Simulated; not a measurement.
# Al2Nd2, PBE: a self-consistent calculation at fixed positions

Program: an electronic-structure code (development build), plane waves with its own PAW datasets. The cell is strained, with displaced atoms. It was generated, and needn't be a real material.

## Input

Lengths are in Å, energies in eV and positions fractional. Keys for the starting density, mixing and convergence are left out.

```yaml
crystal:
  lattice:
    - [3.685735, -0.007736, -3.683032]
    - [-0.00379, 3.701661, 0.003946]
    - [3.69417, 0.000156, 3.691467]
  atoms:
    - { symbol: Al, position: [0.988074, 0.051849, 0.015615] }
    - { symbol: Al, position: [0.460785, 0.988765, 0.483513] }
    - { symbol: Nd, position: [0.990492, 0.458398, 0.502359] }
    - { symbol: Nd, position: [0.539588, 0.494155, 0.004162] }
kpoints:
  mp_grid: { grid: [4, 5, 4], shift: [0.0, 0.5, 0.5] }
magnetization:
  spin_polarized: false
scf:
  occupations: { method: fermi_dirac }
  lower_state_search: "off"
hamiltonian:
  pseudopotentials: { kind: paw }
  xc: pbe
basis:
  ecutwfc: 420
```

## Result

- Free energy: -15734.8916 eV per cell, -3933.7229 eV per atom (its zero depends on the PAW datasets)
- Energy extrapolated to zero smearing: -15734.3340 eV per cell
- Valence electrons: 34
- k-points at the start of the run: 40
- Spin: not polarised

Electrons near each atom are the smooth valence density's integral over a sphere (radii in Å: Al 1.40, Nd 1.40). The spheres may overlap, only waves up to 11 Å⁻¹ are summed, and the values aren't ionic charges.

| Atom | Electrons |
|---|---|
| Al 1 | 2.02 |
| Al 2 | 1.97 |
| Nd 3 | 11.60 |
| Nd 4 | 11.60 |

Long-wave Fourier components of the smooth valence density, as its integral over the cell times exp(-iG·r), in electrons:

| h k l | d, Å | Re | Im |
|---|---|---|---|
| 0 0 1 | 5.222 | 0.00 | -0.50 |
| 1 0 0 | 5.210 | 0.37 | 2.94 |
| 0 1 0 | 3.702 | -14.1 | -2.76 |
| 1 0 1 | 3.690 | -14.0 | 2.26 |
| 1 0 -1 | 3.687 | -14.1 | 1.59 |
| 1 -1 0 | 3.022 | -0.19 | -0.37 |
| 0 1 1 | 3.020 | -0.26 | 1.24 |
| 0 1 -1 | 3.020 | -0.25 | 1.24 |
| 1 1 0 | 3.013 | 0.22 | -3.74 |
| 1 -1 1 | 2.616 | 10.7 | -2.65 |
| 1 -1 -1 | 2.615 | 10.8 | -2.24 |
| 0 0 2 | 2.611 | 11.0 | -0.43 |
| 1 1 1 | 2.611 | 10.6 | 0.36 |
| 1 1 -1 | 2.610 | 10.7 | 0.78 |

This state isn't known to be the ground state.
